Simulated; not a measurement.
# GaAg3ZnW4Mg4, PBE: a self-consistent calculation at fixed positions

Program: an electronic-structure code (development build), plane waves with its own PAW datasets. The cell is a stack of two films. It was generated, and needn't be a real material.

## Input

Lengths are in Å, energies in eV and positions fractional. Keys for the starting density, mixing and convergence are left out.

```yaml
crystal:
  lattice:
    - [4.590908, 0.008684, -0.001187]
    - [0.021761, 4.453563, -0.028937]
    - [-0.004296, -0.107517, 16.530341]
  atoms:
    - { symbol: Ga, position: [0.777598, 0.489025, 0.172727] }
    - { symbol: Ag, position: [0.237062, 0.017083, 0.175077] }
    - { symbol: Ag, position: [0.700221, 0.954293, 0.050007] }
    - { symbol: Ag, position: [0.21772, 0.41899, 0.059229] }
    - { symbol: Zn, position: [0.167546, 0.939671, 0.056224] }
    - { symbol: W, position: [0.295554, 0.891668, 0.311886], spin: 1.0 }
    - { symbol: W, position: [0.278301, 0.759675, 0.687608], spin: 1.0 }
    - { symbol: W, position: [0.802711, 0.750097, 0.561086], spin: 1.0 }
    - { symbol: W, position: [0.75573, 0.751752, 0.905212], spin: 1.0 }
    - { symbol: Mg, position: [0.337465, 0.247091, 0.488726] }
    - { symbol: Mg, position: [0.3494, 0.313873, 0.852348] }
    - { symbol: Mg, position: [0.795022, 0.279314, 0.363685] }
    - { symbol: Mg, position: [0.838373, 0.297671, 0.738305] }
kpoints:
  mp_grid: { grid: [4, 4, 1], shift: [0.0, 0.5, 0.5] }
magnetization:
  spin_polarized: true
scf:
  occupations: { method: fermi_dirac }
hamiltonian:
  pseudopotentials: { kind: paw }
  xc: pbe
basis:
  ecutwfc: 420
```

## Result

- Free energy: -79083.1579 eV per cell, -6083.3198 eV per atom (its zero depends on the PAW datasets)
- Energy extrapolated to zero smearing: -79082.9827 eV per cell
- Valence electrons: 178
- k-points at the start of the run: 8
- Spin: collinear
- Total spin moment of the cell: about 6.9 μB

Electrons near each atom are the smooth valence density's integral over a sphere (radii in Å: Ga 1.40, Ag 1.40, Zn 1.40, W 1.40, Mg 1.40). The spheres may overlap, only waves up to 11 Å⁻¹ are summed, and the values aren't ionic charges. The spin moments are the program's own, from other spheres that don't overlap.

| Atom | Electrons | Spin moment, μB |
|---|---|---|
| Ga 1 | 11.65 | -0.01 |
| Ag 2 | 18.63 | 0.06 |
| Ag 3 | 18.41 | 0.05 |
| Ag 4 | 18.35 | 0.01 |
| Zn 5 | 12.87 | 0.00 |
| W 6 | 12.12 | 1.77 |
| W 7 | 11.84 | -1.75 |
| W 8 | 11.83 | 2.05 |
| W 9 | 11.96 | 1.98 |
| Mg 10 | 8.70 | -0.01 |
| Mg 11 | 8.82 | 0.01 |
| Mg 12 | 8.78 | 0.00 |
| Mg 13 | 8.76 | -0.01 |

Long-wave Fourier components of the smooth valence density, as its integral over the cell times exp(-iG·r), in electrons:

| h k l | d, Å | Re | Im |
|---|---|---|---|
| 0 0 1 | 16.529 | 37.9 | -22.3 |
| 0 0 2 | 8.265 | 10.6 | -33.4 |
| 0 0 3 | 5.510 | 0.97 | -24.2 |
| 1 0 0 | 4.591 | 2.95 | -13.0 |
| 0 1 0 | 4.453 | 17.0 | 3.25 |
| 1 0 -1 | 4.424 | 16.7 | -3.32 |
| 1 0 1 | 4.423 | -10.6 | -8.60 |
| 0 1 -1 | 4.314 | 15.9 | 19.4 |
| 0 1 1 | 4.286 | 0.22 | -15.8 |
| 0 0 4 | 4.132 | -6.71 | -20.0 |
| 1 0 -2 | 4.014 | 11.4 | 18.7 |
| 1 0 2 | 4.013 | -14.3 | -3.19 |
| 0 1 -2 | 3.942 | -9.15 | 12.2 |
| 0 1 2 | 3.899 | 16.8 | -3.64 |

This state isn't known to be the ground state.
